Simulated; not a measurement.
# GeSe, r2SCAN: a self-consistent calculation at fixed positions

Program: an electronic-structure code (development build), plane waves with its own PAW datasets. The cell is a known structure type with other elements put in, then strained and with its atoms displaced. It was generated, and needn't be a real material.

## Input

Lengths are in Å, energies in eV and positions fractional. Keys for the starting density, mixing and convergence are left out.

```yaml
crystal:
  lattice:
    - [-0.039995, 2.767505, 2.780261]
    - [2.820705, -0.075825, 2.816091]
    - [2.797993, 2.780623, -0.053113]
  atoms:
    - { symbol: Ge, position: [0.99169, 0.020313, 0.006397] }
    - { symbol: Se, position: [0.522512, 0.49325, 0.475549] }
kpoints:
  mp_grid: { grid: [6, 5, 6], shift: [0.5, 0.0, 0.0] }
magnetization:
  spin_polarized: false
scf:
  occupations: { method: gaussian, width: 0.0822 }
  lower_state_search: "off"
hamiltonian:
  pseudopotentials: { kind: paw }
  xc: r2scan
basis:
  ecutwfc: 500
```

## Result

- Free energy: -9781.3216 eV per cell, -4890.6608 eV per atom (its zero depends on the PAW datasets)
- Energy extrapolated to zero smearing: -9781.3216 eV per cell
- Valence electrons: 30
- k-points at the start of the run: 90
- Spin: not polarised

Electrons near each atom are the smooth valence density's integral over a sphere (radii in Å: Ge 1.40, Se 1.40). The spheres may overlap, only waves up to 11 Å⁻¹ are summed, and the values aren't ionic charges.

| Atom | Electrons |
|---|---|
| Ge 1 | 12.49 |
| Se 2 | 14.95 |

Long-wave Fourier components of the smooth valence density, as the integral over the cell of the density times exp(-iG·r), in electrons:

| h k l | d, Å | Re | Im |
|---|---|---|---|
| 0 1 0 | 3.310 | -1.54 | -1.77 |
| 0 0 1 | 3.275 | -1.32 | -2.15 |
| 1 0 0 | 3.254 | -1.34 | 2.13 |
| 1 1 1 | 3.193 | -1.45 | -1.75 |
| 0 1 1 | 2.829 | 19.4 | 0.53 |
| 1 1 0 | 2.824 | 19.6 | -1.73 |
| 1 0 1 | 2.810 | 19.6 | 0.24 |
| 0 1 -1 | 2.024 | 15.1 | -1.52 |
| 1 -1 0 | 2.016 | 14.9 | -0.13 |
| 1 0 -1 | 2.005 | 14.7 | -1.60 |
| 1 2 1 | 1.992 | 14.8 | -0.99 |
| 1 1 2 | 1.972 | 14.6 | 0.48 |
| 2 1 1 | 1.961 | 14.7 | -1.12 |
| 1 -1 1 | 1.721 | -0.20 | 1.12 |

This state isn't known to be the ground state.
